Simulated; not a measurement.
# C2Se2, r2SCAN: a self-consistent calculation at fixed positions

Program: an electronic-structure code (development build), plane waves with its own PAW datasets. The cell is a known structure type with other elements put in, then strained and with its atoms displaced. It was generated, and needn't be a real material.

## Input

Lengths are in Å, energies in eV and positions fractional. Keys for the starting density, mixing and convergence are left out.

```yaml
crystal:
  lattice:
    - [1.776532, 3.090261, -0.012137]
    - [-1.78362, 3.094353, -0.012621]
    - [0.000653, -0.019296, 4.835035]
  atoms:
    - { symbol: C, position: [0.031708, 0.044494, 0.030952] }
    - { symbol: C, position: [0.006208, 0.009114, 0.535695] }
    - { symbol: Se, position: [0.386305, 0.280023, 0.220736] }
    - { symbol: Se, position: [0.719886, 0.642971, 0.781784] }
kpoints:
  mp_grid: { grid: [6, 6, 4], shift: [0.5, 0.5, 0.0] }
magnetization:
  spin_polarized: false
scf:
  occupations: { method: methfessel_paxton, width: 0.1158 }
  lower_state_search: "off"
hamiltonian:
  pseudopotentials: { kind: paw }
  xc: r2scan
basis:
  ecutwfc: 500
```

## Result

- Free energy: -11449.4410 eV per cell, -2862.3603 eV per atom (its zero depends on the PAW datasets)
- Energy extrapolated to zero smearing: -11449.4412 eV per cell
- Valence electrons: 40
- k-points at the start of the run: 72
- Spin: not polarised

Electrons near each atom are the smooth valence density's integral over a sphere (radii in Å: C 1.06, Se 1.40). The spheres may overlap, only waves up to 11 Å⁻¹ are summed, and the values aren't ionic charges.

| Atom | Electrons |
|---|---|
| C 1 | 3.51 |
| C 2 | 3.26 |
| Se 3 | 15.12 |
| Se 4 | 15.02 |

Long-wave Fourier components of the smooth valence density, as its integral over the cell times exp(-iG·r), in electrons:

| h k l | d, Å | Re | Im |
|---|---|---|---|
| 0 0 1 | 4.835 | 5.12 | 0.04 |
| 1 1 0 | 3.092 | -8.30 | -0.07 |
| 0 1 0 | 3.088 | -4.41 | -2.89 |
| 1 0 0 | 3.082 | -5.83 | 2.98 |
| 1 1 -1 | 2.615 | -17.9 | 0.73 |
| 0 1 -1 | 2.608 | 15.5 | 3.52 |
| 1 0 -1 | 2.604 | 14.1 | -5.08 |
| 0 1 1 | 2.598 | -18.6 | -4.73 |
| 1 1 1 | 2.596 | 13.2 | -1.89 |
| 1 0 1 | 2.595 | -17.4 | 5.98 |
| 0 0 2 | 2.417 | -14.0 | -1.05 |
| 1 1 -2 | 1.912 | 5.31 | -0.03 |
| 0 1 -2 | 1.908 | 12.3 | 3.15 |
| 1 0 -2 | 1.906 | 12.9 | -3.10 |

This state isn't known to be the ground state.
